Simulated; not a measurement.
# O2ErRb, PBEsol: a self-consistent calculation at fixed positions

Program: an electronic-structure code (development build), plane waves with its own PAW datasets. The cell is strained, with displaced atoms. It was generated, and needn't be a real material.

## Input

Lengths are in Å, energies in eV and positions fractional. Keys for the starting density, mixing and convergence are left out.

```yaml
crystal:
  lattice:
    - [3.425932, 0.006395, 0.02879]
    - [-1.707428, 2.962729, -0.012125]
    - [-1.657157, 0.990357, 6.385198]
  atoms:
    - { symbol: O, position: [0.163017, 0.737911, 0.659273] }
    - { symbol: O, position: [0.707661, 0.172082, 0.349539] }
    - { symbol: Er, position: [0.471424, 0.511188, 0.48273] }
    - { symbol: Rb, position: [0.003116, 0.00117, 0.012382] }
kpoints:
  mp_grid: { grid: [6, 6, 3], shift: [0.0, 0.5, 0.5] }
magnetization:
  spin_polarized: false
scf:
  occupations: { method: fermi_dirac }
  lower_state_search: "off"
hamiltonian:
  pseudopotentials: { kind: paw }
  xc: pbesol
basis:
  ecutwfc: 420
```

## Result

- Free energy: -16315.3386 eV per cell, -4078.8346 eV per atom (its zero depends on the PAW datasets)
- Energy extrapolated to zero smearing: -16315.0781 eV per cell
- Valence electrons: 43
- k-points at the start of the run: 54
- Spin: not polarised

Electrons near each atom are the smooth valence density's integral over a sphere (radii in Å: O 0.95, Er 1.40, Rb 1.40). The spheres may overlap, only waves up to 11 Å⁻¹ are summed, and the values aren't ionic charges.

| Atom | Electrons |
|---|---|
| O 1 | 5.62 |
| O 2 | 5.74 |
| Er 3 | 20.45 |
| Rb 4 | 7.51 |

Long-wave Fourier components of the smooth valence density, as its integral over the cell times exp(-iG·r), in electrons:

| h k l | d, Å | Re | Im |
|---|---|---|---|
| 0 0 1 | 6.398 | -18.8 | -2.46 |
| 0 0 2 | 3.199 | 15.6 | 2.78 |
| 1 0 0 | 2.943 | -8.87 | -2.13 |
| 0 1 0 | 2.930 | -8.41 | 1.47 |
| 1 -1 -1 | 2.921 | -7.88 | -1.42 |
| 1 -1 0 | 2.841 | 9.22 | 2.40 |
| 0 1 1 | 2.835 | 9.96 | -1.83 |
| 1 0 -1 | 2.826 | 10.6 | -2.09 |
| 1 0 1 | 2.544 | 21.1 | 5.57 |
| 0 1 -1 | 2.521 | 21.0 | -0.34 |
| 1 -1 -2 | 2.505 | 21.0 | 1.80 |
| 1 -1 1 | 2.361 | -2.61 | -3.92 |
| 0 1 2 | 2.349 | -3.24 | -0.83 |
| 1 0 -2 | 2.332 | -3.59 | 3.63 |

This state isn't known to be the ground state.
